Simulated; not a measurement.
# O6Sr2CuF, PBE +U: a self-consistent calculation at fixed positions

Program: an electronic-structure code (development build), plane waves with its own PAW datasets. The cell is a known structure type with other elements put in, then strained and with its atoms displaced. It was generated, and needn't be a real material.

## Input

Lengths are in Å, energies in eV and positions fractional. Keys for the starting density, mixing and convergence are left out.

```yaml
crystal:
  lattice:
    - [0.132449, 5.370505, -0.025309]
    - [5.564654, 0.132449, 0.164358]
    - [2.721153, 2.771095, -4.09646]
  atoms:
    - { symbol: O, position: [0.242044, 0.241399, 0.542486] }
    - { symbol: O, position: [0.827764, 0.746646, 0.437899] }
    - { symbol: Sr, position: [0.73895, 0.266628, 0.510122] }
    - { symbol: Sr, position: [0.254301, 0.746445, 0.497354] }
    - { symbol: O, position: [0.300653, 0.220702, 0.989483] }
    - { symbol: O, position: [0.1875, 0.719407, 0.004857] }
    - { symbol: O, position: [0.734006, 0.793131, 0.967071] }
    - { symbol: O, position: [0.794753, 0.282899, 0.009068] }
    - { symbol: Cu, position: [0.499518, 0.490058, 0.99901] }
    - { symbol: F, position: [0.998509, 0.001733, 0.019912] }
kpoints:
  mp_grid: { grid: [4, 4, 4], shift: [0.5, 0.0, 0.0] }
magnetization:
  spin_polarized: true
scf:
  occupations: { method: fermi_dirac }
hamiltonian:
  pseudopotentials: { kind: paw }
  xc: pbe
  hubbard:
    projectors: all-electron-ortho-atomic
    sites: [{ species: Cu, l: d, u_eff: 1.84 }]
    double_counting: amf
basis:
  ecutwfc: 420
```

## Result

- Free energy: -17914.8740 eV per cell, -1791.4874 eV per atom (its zero depends on the PAW datasets)
- Energy extrapolated to zero smearing: -17914.7536 eV per cell
- Valence electrons: 82
- k-points at the start of the run: 32
- Spin: collinear
- Total spin moment of the cell: about 2.6 μB

Electrons near each atom are the smooth valence density's integral over a sphere (radii in Å: O 0.95, Sr 1.40, Cu 1.40, F 0.96). The spheres may overlap, only waves up to 11 Å⁻¹ are summed, and the values aren't ionic charges. The spin moments are the program's own, from other spheres that don't overlap.

| Atom | Electrons | Spin moment, μB |
|---|---|---|
| O 1 | 5.40 | 0.41 |
| O 2 | 5.41 | 0.15 |
| Sr 3 | 8.08 | 0.00 |
| Sr 4 | 8.02 | 0.00 |
| O 5 | 5.46 | 0.39 |
| O 6 | 5.39 | 0.45 |
| O 7 | 5.40 | 0.59 |
| O 8 | 5.43 | 0.26 |
| Cu 9 | 18.92 | 0.03 |
| F 10 | 6.47 | 0.09 |

Eigenvalues of the Hubbard occupation matrices (spin up; spin down):

- Cu 9 3d: 0.73 0.89 0.99 1.00 1.00; 0.78 0.86 0.98 0.98 0.99

Long-wave Fourier components of the smooth valence density, as its integral over the cell times exp(-iG·r), in electrons:

| h k l | d, Å | Re | Im |
|---|---|---|---|
| 0 1 0 | 4.753 | -10.9 | -1.23 |
| 1 0 1 | 4.533 | -9.03 | -0.95 |
| 0 1 1 | 4.495 | -6.36 | -1.43 |
| 1 0 0 | 4.486 | -6.98 | -0.19 |
| 0 0 1 | 4.160 | 20.0 | 0.03 |
| 1 1 1 | 3.956 | 17.9 | -0.09 |
| 1 -1 0 | 3.767 | 18.2 | -5.20 |
| 1 1 0 | 2.917 | 18.9 | 3.92 |
| 1 -1 1 | 2.863 | 18.5 | 1.13 |
| 1 1 2 | 2.819 | 18.2 | -1.53 |
| 0 2 1 | 2.776 | 19.5 | 1.34 |
| 1 -1 -1 | 2.727 | 19.5 | 0.26 |
| 2 0 1 | 2.683 | 20.4 | -2.88 |
| 0 1 -1 | 2.543 | -10.1 | -0.66 |

This state isn't known to be the ground state.
